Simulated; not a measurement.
# F6CsTe, r2SCAN: a self-consistent calculation at fixed positions

Program: an electronic-structure code (development build), plane waves with its own PAW datasets. The cell is a known structure type with other elements put in, at an estimated volume. It was generated, and needn't be a real material.

## Input

Lengths are in Å, energies in eV and positions fractional. Keys for the starting density, mixing and convergence are left out.

```yaml
crystal:
  lattice:
    - [5.31262, 0.0, 0.0]
    - [-0.601494, 5.278459, 0.0]
    - [-0.601494, -0.673931, 5.235263]
  atoms:
    - { symbol: F, position: [0.0778, 0.8089, 0.7042] }
    - { symbol: F, position: [0.7042, 0.0778, 0.8089] }
    - { symbol: F, position: [0.8089, 0.7042, 0.0778] }
    - { symbol: F, position: [0.9222, 0.1911, 0.2958] }
    - { symbol: F, position: [0.2958, 0.9222, 0.1911] }
    - { symbol: F, position: [0.1911, 0.2958, 0.9222] }
    - { symbol: Cs, position: [0.5, 0.5, 0.5] }
    - { symbol: Te, position: [0.0, 0.0, 0.0] }
kpoints:
  mp_grid: { grid: [4, 4, 4], shift: [0.5, 0.5, 0.5] }
magnetization:
  spin_polarized: false
scf:
  occupations: { method: fermi_dirac, width: 0.0803 }
  lower_state_search: "off"
hamiltonian:
  pseudopotentials: { kind: paw }
  xc: r2scan
basis:
  ecutwfc: 500
```

## Result

- Free energy: -17540.6196 eV per cell, -2192.5775 eV per atom (its zero depends on the PAW datasets)
- Energy extrapolated to zero smearing: -17540.5731 eV per cell
- Valence electrons: 67
- k-points at the start of the run: 12
- Spin: not polarised

Electrons near each atom are the smooth valence density's integral over a sphere (radii in Å: F 0.96, Cs 1.40, Te 1.40). The spheres may overlap, only waves up to 11 Å⁻¹ are summed, and the values aren't ionic charges.

| Atom | Electrons |
|---|---|
| F 1 | 6.78 |
| F 2 | 6.78 |
| F 3 | 6.78 |
| F 4 | 6.78 |
| F 5 | 6.78 |
| F 6 | 6.78 |
| Cs 7 | 6.69 |
| Te 8 | 15.40 |

Long-wave Fourier components of the smooth valence density, as its integral over the cell times exp(-iG·r), in electrons:

| h k l | d, Å | Re | Im |
|---|---|---|---|
| 0 1 0 | 5.235 | 19.1 | 0.00 |
| 1 0 0 | 5.235 | 19.1 | 0.00 |
| 0 0 1 | 5.235 | 19.1 | 0.00 |
| 1 -1 0 | 3.963 | 15.2 | 0.00 |
| 0 1 -1 | 3.963 | 15.2 | 0.00 |
| 1 0 -1 | 3.963 | 15.2 | 0.00 |
| 1 1 0 | 3.486 | 13.6 | 0.00 |
| 0 1 1 | 3.486 | 13.6 | 0.00 |
| 1 0 1 | 3.486 | 13.6 | 0.00 |
| 1 1 -1 | 3.160 | 11.5 | 0.00 |
| 1 -1 1 | 3.160 | 11.5 | 0.00 |
| 1 -1 -1 | 3.160 | 11.5 | 0.00 |
| 1 1 1 | 2.698 | -20.0 | 0.00 |
| 0 2 -1 | 2.471 | 3.95 | 0.00 |

This state isn't known to be the ground state.
